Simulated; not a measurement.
# S12I4Os2, PBEsol: a self-consistent calculation at fixed positions

Program: an electronic-structure code (development build), plane waves with its own PAW datasets. The cell is a slab in vacuum. It was generated, and needn't be a real material.

## Input

Lengths are in Å, energies in eV and positions fractional. Keys for the starting density, mixing and convergence are left out.

```yaml
crystal:
  lattice:
    - [5.60975, 0.0, 0.0]
    - [2.862085, -4.876835, 0.0]
    - [0.0, 0.0, 23.94597412]
  atoms:
    - { symbol: S, position: [0.980017, 0.50479, 0.45395244] }
    - { symbol: S, position: [0.282718, 0.839427, 0.64254152] }
    - { symbol: S, position: [0.335624, 0.337692, 0.36569796] }
    - { symbol: S, position: [0.651086, 0.677744, 0.54761355] }
    - { symbol: S, position: [0.31408, 0.854461, 0.35911528] }
    - { symbol: S, position: [0.668774, 0.155703, 0.54743193] }
    - { symbol: S, position: [0.987411, 0.993293, 0.45234639] }
    - { symbol: S, position: [0.309744, 0.329892, 0.63965703] }
    - { symbol: S, position: [0.50598, 0.995077, 0.45577483] }
    - { symbol: S, position: [0.826635, 0.330813, 0.64503428] }
    - { symbol: S, position: [0.832005, 0.335512, 0.35496572] }
    - { symbol: S, position: [0.166691, 0.656672, 0.54812011] }
    - { symbol: I, position: [0.475332, 0.513627, 0.4511374] }
    - { symbol: I, position: [0.826792, 0.838634, 0.6434585] }
    - { symbol: I, position: [0.825007, 0.832747, 0.36150477] }
    - { symbol: I, position: [0.159311, 0.179612, 0.54592559] }
    - { symbol: Os, position: [0.168235, 0.170159, 0.40467319] }
    - { symbol: Os, position: [0.48625, 0.497744, 0.59462884] }
kpoints:
  mp_grid: { grid: [4, 4, 1], shift: [0.5, 0.5, 0.0] }
magnetization:
  spin_polarized: false
scf:
  occupations: { method: cold, width: 0.036 }
  lower_state_search: "off"
hamiltonian:
  pseudopotentials: { kind: paw }
  xc: pbesol
efield:
  axis: 3
  dipole_correction: true
basis:
  ecutwfc: 420
```

## Result

- Free energy: -62819.7874 eV per cell, -3489.9882 eV per atom (its zero depends on the PAW datasets)
- Energy extrapolated to zero smearing: -62819.7879 eV per cell
- Valence electrons: 172
- k-points at the start of the run: 8
- Spin: not polarised

Electrons near each atom are the smooth valence density's integral over a sphere (radii in Å: S 1.32, I 1.40, Os 1.40). The spheres may overlap, only waves up to 11 Å⁻¹ are summed, and the values aren't ionic charges.

| Atom | Electrons |
|---|---|
| S 1 | 5.99 |
| S 2 | 5.83 |
| S 3 | 6.30 |
| S 4 | 5.90 |
| S 5 | 6.23 |
| S 6 | 5.95 |
| S 7 | 5.81 |
| S 8 | 5.90 |
| S 9 | 5.94 |
| S 10 | 5.76 |
| S 11 | 5.83 |
| S 12 | 6.28 |
| I 13 | 15.21 |
| I 14 | 15.15 |
| I 15 | 15.16 |
| I 16 | 15.20 |
| Os 17 | 17.82 |
| Os 18 | 17.62 |

Long-wave Fourier components of the smooth valence density, as its integral over the cell times exp(-iG·r), in electrons:

| h k l | d, Å | Re | Im |
|---|---|---|---|
| 0 0 1 | 23.946 | -136 | 0.34 |
| 0 0 2 | 11.973 | 53.2 | 0.53 |
| 0 0 3 | 7.982 | 22.4 | -2.06 |
| 0 0 4 | 5.987 | -51.2 | 2.43 |
| 1 1 0 | 4.887 | 0.50 | -0.03 |
| 0 1 0 | 4.877 | -1.69 | -2.70 |
| 1 0 0 | 4.838 | -0.47 | -5.29 |
| 0 0 5 | 4.789 | 34.5 | -0.61 |
| 1 1 1 | 4.789 | -7.59 | 10.6 |
| 1 1 -1 | 4.789 | 2.83 | -3.36 |
| 0 1 1 | 4.779 | 0.61 | -0.10 |
| 0 1 -1 | 4.779 | 7.33 | 12.2 |
| 1 0 1 | 4.742 | -0.33 | 3.48 |
| 1 0 -1 | 4.742 | 6.38 | 14.0 |

This state isn't known to be the ground state.
